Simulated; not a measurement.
# Ni4CeCd, a composed functional +U: a self-consistent calculation at fixed positions

Program: an electronic-structure code (development build), plane waves with its own PAW datasets. The cell is a slab in vacuum. It was generated, and needn't be a real material.

## Input

Lengths are in Å, energies in eV and positions fractional. Keys for the starting density, mixing and convergence are left out.

```yaml
crystal:
  lattice:
    - [4.924022, 0.0, 0.0]
    - [2.451461, -4.281591, 0.0]
    - [0.0, 0.0, 14.674333]
  symmetry: { detect: false, time_reversal: true }
  atoms:
    - { symbol: Ni, position: [0.702293, 0.683552, 0.054918] }
    - { symbol: Ni, position: [0.678136, 0.181469, 0.060329] }
    - { symbol: Ni, position: [0.833013, 0.864354, 0.183353] }
    - { symbol: Ni, position: [0.172674, 0.7061, 0.050612] }
    - { symbol: Ce, position: [0.513955, 0.515312, 0.227247] }
    - { symbol: Cd, position: [0.166018, 0.176182, 0.154893] }
kpoints:
  mp_grid: { grid: [4, 4, 1], shift: [0.5, 0.5, 0.0] }
magnetization:
  spin_polarized: false
scf:
  occupations: { method: fermi_dirac, width: 0.0129 }
hamiltonian:
  pseudopotentials: { kind: paw }
  xc:
    exchange: { pbe: { weight: 1.0, kappa: 1.135, mu: 0.1309 } }
    correlation: { pbe: { weight: 1.0, beta: 0.0899 } }
  hubbard:
    projectors: all-electron-ortho-atomic
    sites: [{ species: Ce, l: f, u_eff: 5.01 }]
basis:
  ecutwfc: 420
```

## Result

- Free energy: -37844.0373 eV per cell, -6307.3396 eV per atom (its zero depends on the PAW datasets)
- Energy extrapolated to zero smearing: -37844.0346 eV per cell
- Valence electrons: 104
- k-points at the start of the run: 8
- Spin: not polarised

Electrons near each atom are the smooth valence density's integral over a sphere (radii in Å: Ni 1.38, Ce 1.40, Cd 1.40). The spheres may overlap, only waves up to 11 Å⁻¹ are summed, and the values aren't ionic charges.

| Atom | Electrons |
|---|---|
| Ni 1 | 17.60 |
| Ni 2 | 17.68 |
| Ni 3 | 17.77 |
| Ni 4 | 17.55 |
| Ce 5 | 9.29 |
| Cd 6 | 18.84 |

Eigenvalues of the Hubbard occupation matrices (for one spin):

- Ce 5 4f: 0.01 0.01 0.01 0.01 0.01 0.02 0.37

Long-wave Fourier components of the smooth valence density, as the integral over the cell of the density times exp(-iG·r), in electrons:

| h k l | d, Å | Re | Im |
|---|---|---|---|
| 0 0 1 | 14.674 | 70.1 | -61.9 |
| 0 0 2 | 7.337 | 11.4 | -65.6 |
| 0 0 3 | 4.891 | -11.3 | -32.8 |
| 0 1 0 | 4.282 | 6.48 | 12.9 |
| 1 0 0 | 4.273 | 4.80 | 15.2 |
| 1 1 0 | 4.264 | 2.36 | 12.4 |
| 0 1 1 | 4.110 | 6.85 | 3.54 |
| 0 1 -1 | 4.110 | -0.50 | 18.4 |
| 1 0 1 | 4.103 | 10.1 | 6.24 |
| 1 0 -1 | 4.103 | -4.38 | 16.6 |
| 1 1 1 | 4.095 | 8.20 | 11.8 |
| 1 1 -1 | 4.095 | -2.53 | 7.71 |
| 0 1 2 | 3.698 | -2.95 | -0.69 |
| 0 1 -2 | 3.698 | -10.4 | 18.7 |

This state isn't known to be the ground state. Spin polarisation was switched off, and a magnetic state may lie much lower.
